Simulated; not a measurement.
# SeIn2O2, r2SCAN with spin-orbit coupling: a self-consistent calculation at fixed positions

Program: an electronic-structure code (development build), plane waves with its own PAW datasets. The cell is a known structure type with other elements put in, at an estimated volume. It was generated, and needn't be a real material.

## Input

Lengths are in Å, energies in eV and positions fractional. Keys for the starting density, mixing and convergence are left out.

```yaml
crystal:
  lattice:
    - [0.0, 3.675584, 0.0]
    - [3.675584, 0.0, 0.0]
    - [1.837792, 1.837792, -5.768428]
  atoms:
    - { symbol: Se, position: [0.0, 0.0, 0.0] }
    - { symbol: In, position: [0.353, 0.353, 0.294] }
    - { symbol: In, position: [0.647, 0.647, 0.706] }
    - { symbol: O, position: [0.5, 0.0, 0.0] }
    - { symbol: O, position: [0.0, 0.5, 0.0] }
kpoints:
  mp_grid: { grid: [5, 5, 3], shift: [0.5, 0.5, 0.0] }
magnetization:
  noncollinear: true
  spin_orbit: true
scf:
  occupations: { method: gaussian, width: 0.0812 }
hamiltonian:
  pseudopotentials: { kind: paw_fr }
  xc: r2scan
basis:
  ecutwfc: 500
```

## Result

- Free energy: -17810.7154 eV per cell, -3562.1431 eV per atom (its zero depends on the PAW datasets)
- Energy extrapolated to zero smearing: -17810.7138 eV per cell
- Valence electrons: 54
- k-points at the start of the run: 24
- Spin: spinor wavefunctions, with every site's spin moment under 0.01 μB

Electrons near each atom are the smooth valence density's integral over a sphere (radii in Å: Se 1.40, In 1.40, O 0.95). The spheres may overlap, only waves up to 11 Å⁻¹ are summed, and the values aren't ionic charges.

| Atom | Electrons |
|---|---|
| Se 1 | 16.53 |
| In 2 | 11.39 |
| In 3 | 11.39 |
| O 4 | 5.90 |
| O 5 | 5.90 |

Long-wave Fourier components of the smooth valence density, as its integral over the cell times exp(-iG·r), in electrons:

| h k l | d, Å | Re | Im |
|---|---|---|---|
| 0 0 1 | 5.768 | 19.1 | 0.00 |
| 0 1 0 | 3.502 | 1.65 | 0.00 |
| 0 1 1 | 3.502 | 1.64 | 0.00 |
| 1 0 0 | 3.502 | 1.65 | 0.00 |
| 1 0 1 | 3.502 | 1.64 | 0.00 |
| 0 0 2 | 2.884 | 6.67 | 0.00 |
| 0 1 2 | 2.657 | 22.4 | 0.00 |
| 0 1 -1 | 2.657 | 22.4 | 0.00 |
| 1 0 2 | 2.657 | 22.4 | 0.00 |
| 1 0 -1 | 2.657 | 22.4 | 0.00 |
| 1 1 1 | 2.599 | 15.1 | 0.00 |
| 1 -1 0 | 2.599 | 15.1 | 0.00 |
| 1 1 0 | 2.370 | -1.63 | 0.00 |
| 1 1 2 | 2.370 | -1.63 | 0.00 |

This state isn't known to be the ground state.
